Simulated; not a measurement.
# La8O8I8, a composed functional: a self-consistent calculation at fixed positions

Program: an electronic-structure code (development build), plane waves with its own PAW datasets. The cell is strained, with displaced atoms. It was generated, and needn't be a real material.

## Input

Lengths are in Å, energies in eV and positions fractional. Keys for the starting density, mixing and convergence are left out.

```yaml
crystal:
  lattice:
    - [8.280475, 4.151012, -0.195543]
    - [0.12429, 8.053443, -0.172247]
    - [3.988682, -0.127518, 9.262716]
  atoms:
    - { symbol: La, position: [0.419303, 0.045582, 0.146752] }
    - { symbol: La, position: [0.41813, 0.553238, 0.13507] }
    - { symbol: La, position: [0.921442, 0.309697, 0.158818] }
    - { symbol: La, position: [0.929809, 0.786852, 0.137672] }
    - { symbol: La, position: [0.324433, 0.335265, 0.884683] }
    - { symbol: La, position: [0.303532, 0.854848, 0.861752] }
    - { symbol: La, position: [0.806609, 0.097217, 0.873543] }
    - { symbol: La, position: [0.810609, 0.609481, 0.855847] }
    - { symbol: O, position: [0.995482, 0.977529, 0.018315] }
    - { symbol: O, position: [0.986459, 0.490645, 0.016235] }
    - { symbol: O, position: [0.452507, 0.267679, 0.028056] }
    - { symbol: O, position: [0.500294, 0.743691, 0.015846] }
    - { symbol: O, position: [0.256863, 0.090455, 0.015061] }
    - { symbol: O, position: [0.249349, 0.638137, 0.98978] }
    - { symbol: O, position: [0.773746, 0.369997, 0.957683] }
    - { symbol: O, position: [0.769547, 0.85539, 0.9901] }
    - { symbol: I, position: [0.147656, 0.202951, 0.667387] }
    - { symbol: I, position: [0.209915, 0.633463, 0.657344] }
    - { symbol: I, position: [0.664785, 0.443884, 0.661231] }
    - { symbol: I, position: [0.691522, 0.922374, 0.647793] }
    - { symbol: I, position: [0.061015, 0.458607, 0.341135] }
    - { symbol: I, position: [0.064251, 0.959147, 0.329785] }
    - { symbol: I, position: [0.577494, 0.230106, 0.333961] }
    - { symbol: I, position: [0.585614, 0.684022, 0.376399] }
kpoints:
  mp_grid: { grid: [3, 3, 2], shift: [0.0, 0.5, 0.0] }
magnetization:
  spin_polarized: false
scf:
  occupations: { method: fermi_dirac }
  lower_state_search: "off"
hamiltonian:
  pseudopotentials: { kind: paw }
  xc: { exchange: r2scan, correlation: pbesol }
basis:
  ecutwfc: 500
```

## Result

- Free energy: -115110.5210 eV per cell, -4796.2717 eV per atom (its zero depends on the PAW datasets)
- Energy extrapolated to zero smearing: -115110.5210 eV per cell
- Valence electrons: 272
- k-points at the start of the run: 10
- Spin: not polarised

Electrons near each atom are the smooth valence density's integral over a sphere (radii in Å: La 1.40, O 0.95, I 1.40). The spheres may overlap, only waves up to 11 Å⁻¹ are summed, and the values aren't ionic charges.

| Atom | Electrons |
|---|---|
| La 1 | 8.27 |
| La 2 | 8.25 |
| La 3 | 8.20 |
| La 4 | 8.33 |
| La 5 | 8.34 |
| La 6 | 8.25 |
| La 7 | 8.23 |
| La 8 | 8.29 |
| O 9 | 5.76 |
| O 10 | 5.75 |
| O 11 | 5.85 |
| O 12 | 5.75 |
| O 13 | 5.79 |
| O 14 | 5.77 |
| O 15 | 5.74 |
| O 16 | 5.79 |
| I 17 | 15.18 |
| I 18 | 15.17 |
| I 19 | 15.19 |
| I 20 | 15.17 |
| I 21 | 15.21 |
| I 22 | 15.21 |
| I 23 | 15.18 |
| I 24 | 15.17 |

Long-wave Fourier components of the smooth valence density, as the integral over the cell of the density times exp(-iG·r), in electrons:

| h k l | d, Å | Re | Im |
|---|---|---|---|
| 0 0 1 | 9.309 | 25.9 | -2.10 |
| 1 0 0 | 7.586 | 2.82 | 2.13 |
| 1 0 1 | 7.446 | 1.90 | -10.5 |
| 1 1 0 | 7.242 | 1.84 | -1.61 |
| 0 1 0 | 6.981 | -10.9 | 0.36 |
| 0 1 -1 | 6.260 | 9.59 | 4.02 |
| 1 1 1 | 6.170 | 1.00 | 0.89 |
| 1 1 -1 | 5.349 | -2.19 | 4.29 |
| 0 1 1 | 5.090 | 4.32 | -3.52 |
| 1 0 -1 | 5.013 | 4.29 | -3.21 |
| 1 0 2 | 4.892 | -14.9 | 1.76 |
| 0 0 2 | 4.654 | -7.17 | -1.85 |
| 2 1 1 | 4.532 | 5.14 | -1.46 |
| 1 -1 1 | 4.435 | -14.9 | -6.99 |

This state isn't known to be the ground state.
